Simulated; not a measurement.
# Ni4S6Ge2, a composed functional: a self-consistent calculation at fixed positions

Program: an electronic-structure code (development build), plane waves with its own PAW datasets. The cell is a known structure type with other elements put in, then strained and with its atoms displaced. It was generated, and needn't be a real material.

## Input

Lengths are in Å, energies in eV and positions fractional. Keys for the starting density, mixing and convergence are left out.

```yaml
crystal:
  lattice:
    - [5.480902, 3.352047, -0.019721]
    - [5.423841, -3.257005, -0.112537]
    - [0.071159, -0.083179, -5.969665]
  atoms:
    - { symbol: Ni, position: [0.003404, 0.322085, 0.038515] }
    - { symbol: Ni, position: [0.999516, 0.695607, 0.509518] }
    - { symbol: Ni, position: [0.705612, 0.993881, 0.024842] }
    - { symbol: Ni, position: [0.311418, 0.01198, 0.498798] }
    - { symbol: S, position: [0.319452, 0.677354, 0.704121] }
    - { symbol: S, position: [0.675599, 0.32641, 0.188454] }
    - { symbol: S, position: [0.951066, 0.328959, 0.589032] }
    - { symbol: S, position: [0.057162, 0.676656, 0.114069] }
    - { symbol: S, position: [0.672267, 0.063217, 0.58732] }
    - { symbol: S, position: [0.37026, 0.918651, 0.103312] }
    - { symbol: Ge, position: [0.399329, 0.585916, 0.045065] }
    - { symbol: Ge, position: [0.616871, 0.397723, 0.530597] }
kpoints:
  mp_grid: { grid: [3, 3, 3], shift: [0.0, 0.5, 0.0] }
magnetization:
  spin_polarized: false
scf:
  occupations: { method: gaussian, width: 0.0231 }
  lower_state_search: "off"
hamiltonian:
  pseudopotentials: { kind: paw }
  xc: { exchange: r2scan, correlation: pbe }
basis:
  ecutwfc: 500
```

## Result

- Free energy: -37414.3434 eV per cell, -3117.8619 eV per atom (its zero depends on the PAW datasets)
- Energy extrapolated to zero smearing: -37414.3411 eV per cell
- Valence electrons: 136
- k-points at the start of the run: 14
- Spin: not polarised

Electrons near each atom are the smooth valence density's integral over a sphere (radii in Å: Ni 1.38, S 1.32, Ge 1.40). The spheres may overlap, only waves up to 11 Å⁻¹ are summed, and the values aren't ionic charges.

| Atom | Electrons |
|---|---|
| Ni 1 | 17.26 |
| Ni 2 | 17.41 |
| Ni 3 | 17.43 |
| Ni 4 | 17.34 |
| S 5 | 5.70 |
| S 6 | 6.03 |
| S 7 | 5.63 |
| S 8 | 5.67 |
| S 9 | 5.66 |
| S 10 | 5.58 |
| Ge 11 | 14.37 |
| Ge 12 | 14.17 |

Long-wave Fourier components of the smooth valence density, as its integral over the cell times exp(-iG·r), in electrons:

| h k l | d, Å | Re | Im |
|---|---|---|---|
| 0 0 1 | 5.967 | -1.21 | -7.64 |
| 1 0 0 | 5.695 | 2.68 | 1.69 |
| 0 1 0 | 5.606 | -0.13 | -0.31 |
| 1 1 0 | 5.451 | 5.04 | 1.94 |
| 0 1 1 | 4.162 | -3.84 | -8.14 |
| 1 0 -1 | 4.144 | -0.83 | 10.7 |
| 1 0 1 | 4.096 | -0.18 | 9.01 |
| 1 1 1 | 4.074 | -0.90 | 3.77 |
| 0 1 -1 | 4.013 | -0.65 | -7.77 |
| 1 1 -1 | 3.976 | 1.82 | 0.65 |
| 1 -1 0 | 3.303 | -26.1 | 0.13 |
| 2 1 0 | 3.208 | -51.8 | 4.91 |
| 1 2 0 | 3.160 | -53.9 | 2.76 |
| 0 0 2 | 2.983 | 68.2 | -33.6 |

This state isn't known to be the ground state.
